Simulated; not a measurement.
# Bi2Se6Mn2, r2SCAN: a self-consistent calculation at fixed positions

Program: an electronic-structure code (development build), plane waves with its own PAW datasets. The cell is a known structure type with other elements put in, then strained and with its atoms displaced. It was generated, and needn't be a real material.

## Input

Lengths are in Å, energies in eV and positions fractional. Keys for the starting density, mixing and convergence are left out.

```yaml
crystal:
  lattice:
    - [4.001731, -0.005705, 0.011579]
    - [2.009921, -6.355845, 0.009084]
    - [-0.026683, 0.004784, -9.183513]
  atoms:
    - { symbol: Bi, position: [0.762426, 0.482963, 0.786236] }
    - { symbol: Bi, position: [0.220378, 0.49589, 0.260141] }
    - { symbol: Se, position: [0.111608, 0.88693, 0.763372] }
    - { symbol: Se, position: [0.887733, 0.151545, 0.257002] }
    - { symbol: Mn, position: [0.890526, 0.990622, 0.997482] }
    - { symbol: Mn, position: [0.030321, 0.003313, 0.543843] }
    - { symbol: Se, position: [0.372859, 0.300536, 0.904806] }
    - { symbol: Se, position: [0.540013, 0.760797, 0.457245] }
    - { symbol: Se, position: [0.692154, 0.71028, 0.047045] }
    - { symbol: Se, position: [0.333017, 0.309408, 0.556684] }
kpoints:
  mp_grid: { grid: [5, 3, 2], shift: [0.5, 0.0, 0.0] }
magnetization:
  spin_polarized: false
scf:
  occupations: { method: fermi_dirac }
  lower_state_search: "off"
hamiltonian:
  pseudopotentials: { kind: paw }
  xc: r2scan
basis:
  ecutwfc: 500
```

## Result

- Free energy: -65497.0290 eV per cell, -6549.7029 eV per atom (its zero depends on the PAW datasets)
- Energy extrapolated to zero smearing: -65496.8439 eV per cell
- Valence electrons: 156
- k-points at the start of the run: 16
- Spin: not polarised

Electrons near each atom are the smooth valence density's integral over a sphere (radii in Å: Bi 1.40, Se 1.40, Mn 1.40). The spheres may overlap, only waves up to 11 Å⁻¹ are summed, and the values aren't ionic charges.

| Atom | Electrons |
|---|---|
| Bi 1 | 12.81 |
| Bi 2 | 12.57 |
| Se 3 | 15.24 |
| Se 4 | 14.93 |
| Mn 5 | 14.39 |
| Mn 6 | 14.51 |
| Se 7 | 15.21 |
| Se 8 | 14.99 |
| Se 9 | 15.10 |
| Se 10 | 14.95 |

Long-wave Fourier components of the smooth valence density, as its integral over the cell times exp(-iG·r), in electrons:

| h k l | d, Å | Re | Im |
|---|---|---|---|
| 0 0 1 | 9.183 | 1.51 | 9.15 |
| 0 1 0 | 6.353 | 9.13 | -2.24 |
| 0 1 -1 | 5.227 | -4.03 | -0.28 |
| 0 1 1 | 5.222 | -3.75 | 5.84 |
| 0 0 2 | 4.592 | 13.7 | 6.43 |
| 1 1 0 | 3.820 | 15.0 | 4.19 |
| 1 0 0 | 3.814 | 10.6 | 0.40 |
| 0 1 -2 | 3.723 | 12.8 | 18.7 |
| 0 1 2 | 3.720 | 19.9 | 3.89 |
| 1 1 -1 | 3.534 | -5.97 | 8.26 |
| 1 0 -1 | 3.529 | -6.35 | 21.7 |
| 1 1 1 | 3.520 | -4.03 | 15.8 |
| 1 0 1 | 3.516 | 14.8 | 21.2 |
| 0 2 0 | 3.176 | -2.69 | 14.1 |

This state isn't known to be the ground state.
